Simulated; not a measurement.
# Pt3Pu, a composed functional: a self-consistent calculation at fixed positions

Program: an electronic-structure code (development build), plane waves with its own PAW datasets. The cell matches entry 1523570 of the Crystallography Open Database, at 1.044 times its volume per atom.

## Input

Lengths are in Å, energies in eV and positions fractional. Keys for the starting density, mixing and convergence are left out.

```yaml
crystal:
  lattice:
    - [4.164856, 0.0, 0.0]
    - [0.0, 4.164856, 0.0]
    - [0.0, 0.0, 4.164856]
  atoms:
    - { symbol: Pt, position: [0.0, 0.5, 0.5] }
    - { symbol: Pt, position: [0.5, 0.0, 0.5] }
    - { symbol: Pt, position: [0.5, 0.5, 0.0] }
    - { symbol: Pu, position: [0.0, 0.0, 0.0], spin: 5.0 }
kpoints:
  mp_grid: { grid: [4, 4, 4], shift: [0, 0, 0] }
magnetization:
  spin_polarized: true
scf:
  occupations: { method: fermi_dirac, width: 0.0442 }
hamiltonian:
  pseudopotentials: { kind: paw }
  xc:
    exchange: pbe
    correlation: pbe
    exx: { coeff: 0.344, omega: 0.313 }
basis:
  ecutwfc: 420
```

## Result

- Free energy: -52651.4951 eV per cell, -13162.8738 eV per atom (its zero depends on the PAW datasets)
- Energy extrapolated to zero smearing: -52651.4893 eV per cell
- Valence electrons: 70
- k-points at the start of the run: 10
- Spin: collinear
- Total spin moment of the cell: about 4.8 μB

Electrons near each atom are the smooth valence density's integral over a sphere (radii in Å: Pt 1.40, Pu 1.40). The spheres may overlap, only waves up to 11 Å⁻¹ are summed, and the values aren't ionic charges. The spin moments are the program's own, from other spheres that don't overlap.

| Atom | Electrons | Spin moment, μB |
|---|---|---|
| Pt 1 | 17.05 | -0.07 |
| Pt 2 | 17.05 | -0.07 |
| Pt 3 | 17.05 | -0.07 |
| Pu 4 | 13.36 | 4.73 |

Long-wave Fourier components of the smooth valence density, as the integral over the cell of the density times exp(-iG·r), in electrons:

| h k l | d, Å | Re | Im |
|---|---|---|---|
| 0 0 1 | 4.165 | -3.36 | 0.00 |
| 0 1 0 | 4.165 | -3.36 | 0.00 |
| 1 0 0 | 4.165 | -3.36 | 0.00 |
| 0 1 1 | 2.945 | -3.48 | 0.00 |
| 0 1 -1 | 2.945 | -3.45 | 0.00 |
| 1 0 1 | 2.945 | -3.48 | 0.00 |
| 1 0 -1 | 2.945 | -3.45 | 0.00 |
| 1 1 0 | 2.945 | -3.48 | 0.00 |
| 1 -1 0 | 2.945 | -3.45 | 0.00 |
| 1 1 1 | 2.405 | 30.6 | 0.00 |
| 1 1 -1 | 2.405 | 30.7 | 0.00 |
| 1 -1 1 | 2.405 | 30.7 | 0.00 |
| 1 -1 -1 | 2.405 | 30.7 | 0.00 |
| 0 0 2 | 2.082 | 24.4 | 0.00 |

This state isn't known to be the ground state. An open f shell has many self-consistent states, and a run often ends in a higher one.
